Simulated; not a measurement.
# Ca2Se4O8, a composed functional: a self-consistent calculation at fixed positions

Program: an electronic-structure code (development build), plane waves with its own PAW datasets. The cell is a known structure type with other elements put in, then strained and with its atoms displaced. It was generated, and needn't be a real material.

## Input

Lengths are in Å, energies in eV and positions fractional. Keys for the starting density, mixing and convergence are left out.

```yaml
crystal:
  lattice:
    - [-0.08092, 6.080352, -0.117378]
    - [6.321126, -0.08092, 0.02623]
    - [3.098102, 3.098167, -5.255609]
  atoms:
    - { symbol: Ca, position: [0.376347, 0.116729, 0.769911] }
    - { symbol: Ca, position: [0.619432, 0.890083, 0.241631] }
    - { symbol: Se, position: [0.527345, 0.530696, 0.975827] }
    - { symbol: Se, position: [0.014031, 0.503408, 0.491974] }
    - { symbol: Se, position: [0.022527, 0.523988, 0.987854] }
    - { symbol: Se, position: [0.002196, 0.002366, 0.5037] }
    - { symbol: O, position: [0.363107, 0.498319, 0.345902] }
    - { symbol: O, position: [0.979963, 0.272943, 0.849853] }
    - { symbol: O, position: [0.788112, 0.142493, 0.370744] }
    - { symbol: O, position: [0.670572, 0.877298, 0.840807] }
    - { symbol: O, position: [0.624524, 0.521786, 0.650657] }
    - { symbol: O, position: [0.025716, 0.720342, 0.153963] }
    - { symbol: O, position: [0.243552, 0.844184, 0.624573] }
    - { symbol: O, position: [0.361361, 0.124409, 0.146657] }
kpoints:
  mp_grid: { grid: [4, 4, 4], shift: [0.5, 0.5, 0.0] }
magnetization:
  spin_polarized: false
scf:
  occupations: { method: fermi_dirac, width: 0.0198 }
  lower_state_search: "off"
hamiltonian:
  pseudopotentials: { kind: paw }
  xc: { exchange: { b88: 0.33, rpbe: 0.67 }, correlation: lyp }
basis:
  ecutwfc: 420
```

## Result

- Free energy: -30104.5752 eV per cell, -2150.3268 eV per atom (its zero depends on the PAW datasets)
- Energy extrapolated to zero smearing: -30104.5745 eV per cell
- Valence electrons: 132
- k-points at the start of the run: 32
- Spin: not polarised

Electrons near each atom are the smooth valence density's integral over a sphere (radii in Å: Ca 1.40, Se 1.40, O 0.95). The spheres may overlap, only waves up to 11 Å⁻¹ are summed, and the values aren't ionic charges.

| Atom | Electrons |
|---|---|
| Ca 1 | 8.38 |
| Ca 2 | 8.44 |
| Se 3 | 14.95 |
| Se 4 | 15.08 |
| Se 5 | 14.77 |
| Se 6 | 15.09 |
| O 7 | 5.63 |
| O 8 | 5.55 |
| O 9 | 5.59 |
| O 10 | 5.66 |
| O 11 | 5.58 |
| O 12 | 5.60 |
| O 13 | 5.59 |
| O 14 | 5.57 |

Long-wave Fourier components of the smooth valence density, as its integral over the cell times exp(-iG·r), in electrons:

| h k l | d, Å | Re | Im |
|---|---|---|---|
| 0 1 0 | 5.421 | -13.4 | 5.31 |
| 0 1 1 | 5.384 | -15.2 | 0.74 |
| 1 0 1 | 5.337 | -19.0 | 0.03 |
| 0 0 1 | 5.207 | -0.13 | 2.62 |
| 1 0 0 | 5.163 | 14.6 | -1.16 |
| 1 -1 0 | 4.437 | -2.53 | 2.78 |
| 1 1 1 | 4.324 | 0.39 | 0.56 |
| 1 -1 1 | 3.434 | 6.93 | 0.79 |
| 1 1 2 | 3.363 | 8.96 | -0.88 |
| 1 -1 -1 | 3.324 | -7.27 | -5.34 |
| 1 1 0 | 3.292 | -7.51 | 0.52 |
| 0 2 1 | 3.160 | -12.1 | -5.81 |
| 1 0 2 | 3.065 | 21.2 | -0.90 |
| 0 1 -1 | 3.052 | -19.6 | 4.03 |

This state isn't known to be the ground state.
